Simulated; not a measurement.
# Bi2Te2S, PBE: a self-consistent calculation at fixed positions

Program: an electronic-structure code (development build), plane waves with its own PAW datasets. The cell is strained, with displaced atoms. It was generated, and needn't be a real material.

## Input

Lengths are in Å, energies in eV and positions fractional. Keys for the starting density, mixing and convergence are left out.

```yaml
crystal:
  lattice:
    - [0.897122, -4.153893, 0.001433]
    - [0.898235, -1.980235, -3.679444]
    - [9.324808, 4.151421, -0.005998]
  atoms:
    - { symbol: Bi, position: [0.782139, 0.611993, 0.182245] }
    - { symbol: Bi, position: [0.200866, 0.429714, 0.835761] }
    - { symbol: Te, position: [0.569043, 0.216449, 0.353135] }
    - { symbol: Te, position: [0.472631, 0.734325, 0.6257] }
    - { symbol: S, position: [0.02489, 0.006956, 0.001665] }
kpoints:
  mp_grid: { grid: [5, 5, 2], shift: [0.5, 0.5, 0.5] }
magnetization:
  spin_polarized: false
scf:
  occupations: { method: fermi_dirac }
  lower_state_search: "off"
hamiltonian:
  pseudopotentials: { kind: paw }
  xc: pbe
basis:
  ecutwfc: 420
```

## Result

- Free energy: -39656.1210 eV per cell, -7931.2242 eV per atom (its zero depends on the PAW datasets)
- Energy extrapolated to zero smearing: -39656.1176 eV per cell
- Valence electrons: 68
- k-points at the start of the run: 25
- Spin: not polarised

Electrons near each atom are the smooth valence density's integral over a sphere (radii in Å: Bi 1.40, Te 1.40, S 1.32). The spheres may overlap, only waves up to 11 Å⁻¹ are summed, and the values aren't ionic charges.

| Atom | Electrons |
|---|---|
| Bi 1 | 12.71 |
| Bi 2 | 12.62 |
| Te 3 | 14.07 |
| Te 4 | 14.00 |
| S 5 | 5.22 |

Long-wave Fourier components of the smooth valence density, as its integral over the cell times exp(-iG·r), in electrons:

| h k l | d, Å | Re | Im |
|---|---|---|---|
| 0 0 1 | 9.913 | -1.28 | -2.06 |
| 0 0 2 | 4.957 | -12.1 | 0.78 |
| 0 1 0 | 3.680 | -11.0 | 2.07 |
| 1 1 0 | 3.661 | -5.09 | 0.50 |
| 1 0 -1 | 3.659 | -1.85 | -3.71 |
| 0 1 1 | 3.599 | -11.6 | -4.20 |
| 1 0 0 | 3.582 | -12.4 | 2.42 |
| 1 1 -1 | 3.576 | -11.1 | 0.06 |
| 0 1 -1 | 3.318 | 2.62 | 2.32 |
| 1 1 1 | 3.308 | -1.46 | 2.59 |
| 0 0 3 | 3.304 | 3.00 | 6.19 |
| 1 0 -2 | 3.300 | -4.45 | -5.37 |
| 0 1 2 | 3.148 | 36.0 | 1.58 |
| 1 0 1 | 3.138 | 35.3 | -1.61 |

This state isn't known to be the ground state.
